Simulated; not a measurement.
# Pd2CeGa3, PBE: a self-consistent calculation at fixed positions

Program: an electronic-structure code (development build), plane waves with its own PAW datasets. The cell matches entry 1527129 of the Crystallography Open Database, at 1.019 times its volume per atom.

## Input

Lengths are in Å, energies in eV and positions fractional. Keys for the starting density, mixing and convergence are left out.

```yaml
crystal:
  lattice:
    - [5.430671, 0.0, 0.0]
    - [-2.715336, 4.703103, 0.0]
    - [0.0, 0.0, 4.280736]
  atoms:
    - { symbol: Pd, position: [0.3333, 0.6667, 0.0] }
    - { symbol: Pd, position: [0.6666, 0.3333, 0.0] }
    - { symbol: Ce, position: [0.0, 0.0, 0.0] }
    - { symbol: Ga, position: [0.5, 0.0, 0.5] }
    - { symbol: Ga, position: [0.5, 0.5, 0.5] }
    - { symbol: Ga, position: [0.0, 0.5, 0.5] }
kpoints:
  mp_grid: { grid: [4, 4, 4], shift: [0.0, 0.0, 0.5] }
magnetization:
  spin_polarized: false
scf:
  occupations: { method: fermi_dirac }
  lower_state_search: "off"
hamiltonian:
  pseudopotentials: { kind: paw }
  xc: pbe
basis:
  ecutwfc: 420
```

## Result

- Free energy: -31874.7286 eV per cell, -5312.4548 eV per atom (its zero depends on the PAW datasets)
- Energy extrapolated to zero smearing: -31874.6140 eV per cell
- Valence electrons: 87
- k-points at the start of the run: 14
- Spin: not polarised

Electrons near each atom are the smooth valence density's integral over a sphere (radii in Å: Pd 1.40, Ce 1.40, Ga 1.40). The spheres may overlap, only waves up to 11 Å⁻¹ are summed, and the values aren't ionic charges.

| Atom | Electrons |
|---|---|
| Pd 1 | 17.46 |
| Pd 2 | 17.46 |
| Ce 3 | 9.21 |
| Ga 4 | 12.17 |
| Ga 5 | 12.17 |
| Ga 6 | 12.17 |

Long-wave Fourier components of the smooth valence density, as its integral over the cell times exp(-iG·r), in electrons:

| h k l | d, Å | Re | Im |
|---|---|---|---|
| 0 1 0 | 4.703 | -18.1 | 0.00 |
| 1 -1 0 | 4.703 | -18.1 | 0.00 |
| 1 0 0 | 4.703 | -18.1 | 0.00 |
| 0 0 1 | 4.281 | 4.10 | 0.00 |
| 0 1 1 | 3.166 | 2.12 | 0.00 |
| 0 1 -1 | 3.166 | 2.12 | 0.00 |
| 1 -1 1 | 3.166 | 2.12 | 0.00 |
| 1 -1 -1 | 3.166 | 2.12 | 0.00 |
| 1 0 1 | 3.166 | 2.12 | 0.00 |
| 1 0 -1 | 3.166 | 2.12 | 0.00 |
| 1 1 0 | 2.715 | 16.5 | 0.01 |
| 1 -2 0 | 2.715 | 16.5 | 0.01 |
| 2 -1 0 | 2.715 | 16.5 | 0.01 |
| 0 2 0 | 2.352 | 16.8 | 0.00 |

This state isn't known to be the ground state.
